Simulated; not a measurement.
# Al2Ga4Gd4, r2SCAN: a self-consistent calculation at fixed positions

Program: an electronic-structure code (development build), plane waves with its own PAW datasets. The cell is a known structure type with other elements put in, then strained and with its atoms displaced. It was generated, and needn't be a real material.

## Input

Lengths are in Å, energies in eV and positions fractional. Keys for the starting density, mixing and convergence are left out.

```yaml
crystal:
  lattice:
    - [-0.005908, 5.791455, 0.203714]
    - [5.10438, -2.900991, -0.182117]
    - [2.109159, -0.271333, -7.623755]
  atoms:
    - { symbol: Al, position: [0.161129, 0.979144, 0.248312] }
    - { symbol: Al, position: [0.805409, 0.980411, 0.770166] }
    - { symbol: Ga, position: [0.259447, 0.257843, 0.492952] }
    - { symbol: Ga, position: [0.969648, 0.69632, 0.020374] }
    - { symbol: Ga, position: [0.706626, 0.701453, 0.487031] }
    - { symbol: Ga, position: [0.999292, 0.263912, 0.989646] }
    - { symbol: Gd, position: [0.479954, 0.7084, 0.116317] }
    - { symbol: Gd, position: [0.769278, 0.28355, 0.36233] }
    - { symbol: Gd, position: [0.528739, 0.285216, 0.834378] }
    - { symbol: Gd, position: [0.242347, 0.702399, 0.64336] }
kpoints:
  mp_grid: { grid: [4, 4, 3], shift: [0.5, 0.5, 0.0] }
magnetization:
  spin_polarized: false
scf:
  occupations: { method: gaussian, width: 0.2046 }
  lower_state_search: standard
hamiltonian:
  pseudopotentials: { kind: paw }
  xc: r2scan
basis:
  ecutwfc: 500
```

## Result

- Free energy: -53599.8382 eV per cell, -5359.9838 eV per atom (its zero depends on the PAW datasets)
- Energy extrapolated to zero smearing: -53599.6762 eV per cell
- Valence electrons: 130
- k-points at the start of the run: 24
- Spin: not polarised

Electrons near each atom are the smooth valence density's integral over a sphere (radii in Å: Al 1.40, Ga 1.40, Gd 1.40). The spheres may overlap, only waves up to 11 Å⁻¹ are summed, and the values aren't ionic charges.

| Atom | Electrons |
|---|---|
| Al 1 | 2.02 |
| Al 2 | 2.09 |
| Ga 3 | 12.14 |
| Ga 4 | 12.21 |
| Ga 5 | 12.14 |
| Ga 6 | 12.20 |
| Gd 7 | 15.90 |
| Gd 8 | 15.86 |
| Gd 9 | 15.88 |
| Gd 10 | 15.86 |

Long-wave Fourier components of the smooth valence density, as its integral over the cell times exp(-iG·r), in electrons:

| h k l | d, Å | Re | Im |
|---|---|---|---|
| 0 0 1 | 7.575 | -0.05 | 1.23 |
| 1 0 0 | 5.016 | -5.97 | 2.67 |
| 1 -1 0 | 4.940 | -4.42 | 1.76 |
| 0 1 0 | 4.895 | -19.2 | -1.10 |
| 0 1 1 | 4.770 | 2.03 | 3.14 |
| 1 -1 -1 | 4.585 | -18.0 | 4.65 |
| 1 0 1 | 4.353 | 22.4 | -1.67 |
| 1 0 -1 | 4.030 | -8.42 | 6.01 |
| 1 -1 1 | 3.801 | 6.14 | 0.60 |
| 0 0 2 | 3.788 | 28.7 | 0.21 |
| 0 1 -1 | 3.667 | -2.58 | 3.62 |
| 0 1 2 | 3.514 | 39.8 | 6.80 |
| 1 -1 -2 | 3.352 | -0.59 | 5.12 |
| 1 0 2 | 3.152 | -6.40 | 1.67 |

This state isn't known to be the ground state.
